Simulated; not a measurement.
# IrY, PBE: a self-consistent calculation at fixed positions

Program: an electronic-structure code (development build), plane waves with its own PAW datasets. The cell matches entry 1523282 of the Crystallography Open Database, at 1.028 times its volume per atom.

## Input

Lengths are in Å, energies in eV and positions fractional. Keys for the starting density, mixing and convergence are left out.

```yaml
crystal:
  lattice:
    - [3.431081, 0.0, 0.0]
    - [0.0, 3.431081, 0.0]
    - [0.0, 0.0, 3.431081]
  atoms:
    - { symbol: Ir, position: [0.0, 0.0, 0.0] }
    - { symbol: "Y", position: [0.5, 0.5, 0.5] }
kpoints:
  mp_grid: { grid: [5, 5, 5], shift: [0.5, 0.5, 0.5] }
magnetization:
  spin_polarized: false
scf:
  occupations: { method: fermi_dirac }
  lower_state_search: "off"
hamiltonian:
  pseudopotentials: { kind: paw }
  xc: pbe
basis:
  ecutwfc: 420
```

## Result

- Free energy: -15785.3492 eV per cell, -7892.6746 eV per atom (its zero depends on the PAW datasets)
- Energy extrapolated to zero smearing: -15785.3015 eV per cell
- Valence electrons: 28
- k-points at the start of the run: 10
- Spin: not polarised

Electrons near each atom are the smooth valence density's integral over a sphere (radii in Å: Ir 1.40, Y 1.40). The spheres may overlap, only waves up to 11 Å⁻¹ are summed, and the values aren't ionic charges.

| Atom | Electrons |
|---|---|
| Ir 1 | 15.89 |
| Y 2 | 9.05 |

Long-wave Fourier components of the smooth valence density, as its integral over the cell times exp(-iG·r), in electrons:

| h k l | d, Å | Re | Im |
|---|---|---|---|
| 0 0 1 | 3.431 | 5.17 | 0.00 |
| 0 1 0 | 3.431 | 5.17 | 0.00 |
| 1 0 0 | 3.431 | 5.17 | 0.00 |
| 0 1 1 | 2.426 | 11.7 | 0.00 |
| 0 1 -1 | 2.426 | 11.7 | 0.00 |
| 1 0 1 | 2.426 | 11.7 | 0.00 |
| 1 0 -1 | 2.426 | 11.7 | 0.00 |
| 1 1 0 | 2.426 | 11.7 | 0.00 |
| 1 -1 0 | 2.426 | 11.7 | 0.00 |
| 1 1 1 | 1.981 | 2.71 | 0.00 |
| 1 1 -1 | 1.981 | 2.71 | 0.00 |
| 1 -1 1 | 1.981 | 2.71 | 0.00 |
| 1 -1 -1 | 1.981 | 2.71 | 0.00 |
| 0 0 2 | 1.716 | 6.01 | 0.00 |

This state isn't known to be the ground state.
